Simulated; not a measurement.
# CrCaF6, PBE: a self-consistent calculation at fixed positions

Program: an electronic-structure code (development build), plane waves with its own PAW datasets. The cell is strained, with displaced atoms. It was generated, and needn't be a real material.

## Input

Lengths are in Å, energies in eV and positions fractional. Keys for the starting density, mixing and convergence are left out.

```yaml
crystal:
  lattice:
    - [2.704239, 4.678439, 0.002373]
    - [-2.713595, 4.683841, 0.007592]
    - [-0.001496, -3.115673, 4.782487]
  atoms:
    - { symbol: Cr, position: [0.005689, 0.993477, 0.957577] }
    - { symbol: Ca, position: [0.485607, 0.538769, 0.48262] }
    - { symbol: F, position: [0.211467, 0.59647, 0.753477] }
    - { symbol: F, position: [0.942067, 0.21939, 0.799276] }
    - { symbol: F, position: [0.627412, 0.955482, 0.786934] }
    - { symbol: F, position: [0.782292, 0.349954, 0.205487] }
    - { symbol: F, position: [0.115966, 0.7985, 0.273284] }
    - { symbol: F, position: [0.377069, 0.095267, 0.265221] }
kpoints:
  mp_grid: { grid: [4, 4, 4], shift: [0.5, 0.5, 0.0] }
magnetization:
  spin_polarized: false
scf:
  occupations: { method: fermi_dirac }
  lower_state_search: "off"
hamiltonian:
  pseudopotentials: { kind: paw }
  xc: pbe
basis:
  ecutwfc: 420
```

## Result

- Free energy: -10049.9680 eV per cell, -1256.2460 eV per atom (its zero depends on the PAW datasets)
- Energy extrapolated to zero smearing: -10049.7825 eV per cell
- Valence electrons: 66
- k-points at the start of the run: 32
- Spin: not polarised

Electrons near each atom are the smooth valence density's integral over a sphere (radii in Å: Cr 1.40, Ca 1.40, F 0.96). The spheres may overlap, only waves up to 11 Å⁻¹ are summed, and the values aren't ionic charges.

| Atom | Electrons |
|---|---|
| Cr 1 | 14.44 |
| Ca 2 | 8.61 |
| F 3 | 6.65 |
| F 4 | 6.74 |
| F 5 | 6.67 |
| F 6 | 6.67 |
| F 7 | 6.71 |
| F 8 | 6.64 |

Long-wave Fourier components of the smooth valence density, as its integral over the cell times exp(-iG·r), in electrons:

| h k l | d, Å | Re | Im |
|---|---|---|---|
| 0 0 1 | 4.786 | 7.27 | 1.76 |
| 0 1 0 | 4.465 | 9.54 | -1.26 |
| 1 0 0 | 4.453 | 8.28 | -2.89 |
| 1 1 -1 | 4.448 | 10.8 | -0.17 |
| 1 1 0 | 3.925 | 20.5 | 0.23 |
| 1 0 -1 | 3.925 | 20.4 | -0.35 |
| 0 1 -1 | 3.923 | 18.2 | -6.32 |
| 0 1 1 | 2.855 | 12.0 | -2.27 |
| 1 0 1 | 2.849 | 12.0 | 7.98 |
| 1 1 -2 | 2.845 | 11.8 | -6.63 |
| 1 -1 0 | 2.709 | -1.62 | 2.15 |
| 1 2 -1 | 2.707 | -1.90 | -4.46 |
| 2 1 -1 | 2.702 | 0.94 | -2.95 |
| 1 1 1 | 2.450 | -1.25 | -1.89 |

This state isn't known to be the ground state.
